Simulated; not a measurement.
# Tm2SO2, a composed functional: a self-consistent calculation at fixed positions

Program: an electronic-structure code (development build), plane waves with its own PAW datasets. The cell is strained, with displaced atoms. It was generated, and needn't be a real material.

## Input

Lengths are in Å, energies in eV and positions fractional. Keys for the starting density, mixing and convergence are left out.

```yaml
crystal:
  lattice:
    - [3.722466, 0.05296, -0.069946]
    - [-1.815369, 3.170249, 0.096422]
    - [-0.122046, 0.123808, 6.600341]
  atoms:
    - { symbol: Tm, position: [0.332222, 0.659549, 0.292102] }
    - { symbol: Tm, position: [0.639881, 0.326231, 0.712371] }
    - { symbol: S, position: [0.993109, 0.002132, 0.002239] }
    - { symbol: O, position: [0.328259, 0.662798, 0.647286] }
    - { symbol: O, position: [0.67168, 0.334963, 0.359765] }
kpoints:
  mp_grid: { grid: [6, 6, 3], shift: [0.0, 0.0, 0.5] }
magnetization:
  spin_polarized: false
scf:
  occupations: { method: fermi_dirac, width: 0.0116 }
  lower_state_search: "off"
hamiltonian:
  pseudopotentials: { kind: paw }
  xc: { exchange: { pbe: 0.39, b88: 0.61 }, correlation: pbe }
basis:
  ecutwfc: 420
```

## Result

- Free energy: -27911.3704 eV per cell, -5582.2741 eV per atom (its zero depends on the PAW datasets)
- Energy extrapolated to zero smearing: -27911.3626 eV per cell
- Valence electrons: 64
- k-points at the start of the run: 56
- Spin: not polarised

Electrons near each atom are the smooth valence density's integral over a sphere (radii in Å: Tm 1.40, S 1.32, O 0.95). The spheres may overlap, only waves up to 11 Å⁻¹ are summed, and the values aren't ionic charges.

| Atom | Electrons |
|---|---|
| Tm 1 | 21.07 |
| Tm 2 | 21.11 |
| S 3 | 5.33 |
| O 4 | 5.74 |
| O 5 | 5.74 |

Long-wave Fourier components of the smooth valence density, as the integral over the cell of the density times exp(-iG·r), in electrons:

| h k l | d, Å | Re | Im |
|---|---|---|---|
| 0 0 1 | 6.593 | -12.2 | 0.23 |
| 0 0 2 | 3.297 | -28.2 | 0.83 |
| 1 0 0 | 3.256 | -20.2 | -1.50 |
| 0 1 0 | 3.194 | -18.2 | -0.80 |
| 1 -1 0 | 3.174 | -15.9 | -0.40 |
| 1 0 -1 | 2.936 | 28.0 | 3.02 |
| 1 -1 -1 | 2.919 | -12.3 | -1.04 |
| 0 1 1 | 2.919 | 29.2 | 0.89 |
| 1 0 1 | 2.904 | -8.89 | -1.62 |
| 0 1 -1 | 2.832 | -10.6 | -1.03 |
| 1 -1 1 | 2.803 | 28.9 | 1.04 |
| 1 -1 -2 | 2.348 | 17.7 | 1.46 |
| 0 1 2 | 2.340 | 9.07 | -0.32 |
| 1 0 -2 | 2.333 | 11.2 | 0.73 |

This state isn't known to be the ground state. Spin polarisation was switched off, and a magnetic state may lie much lower.
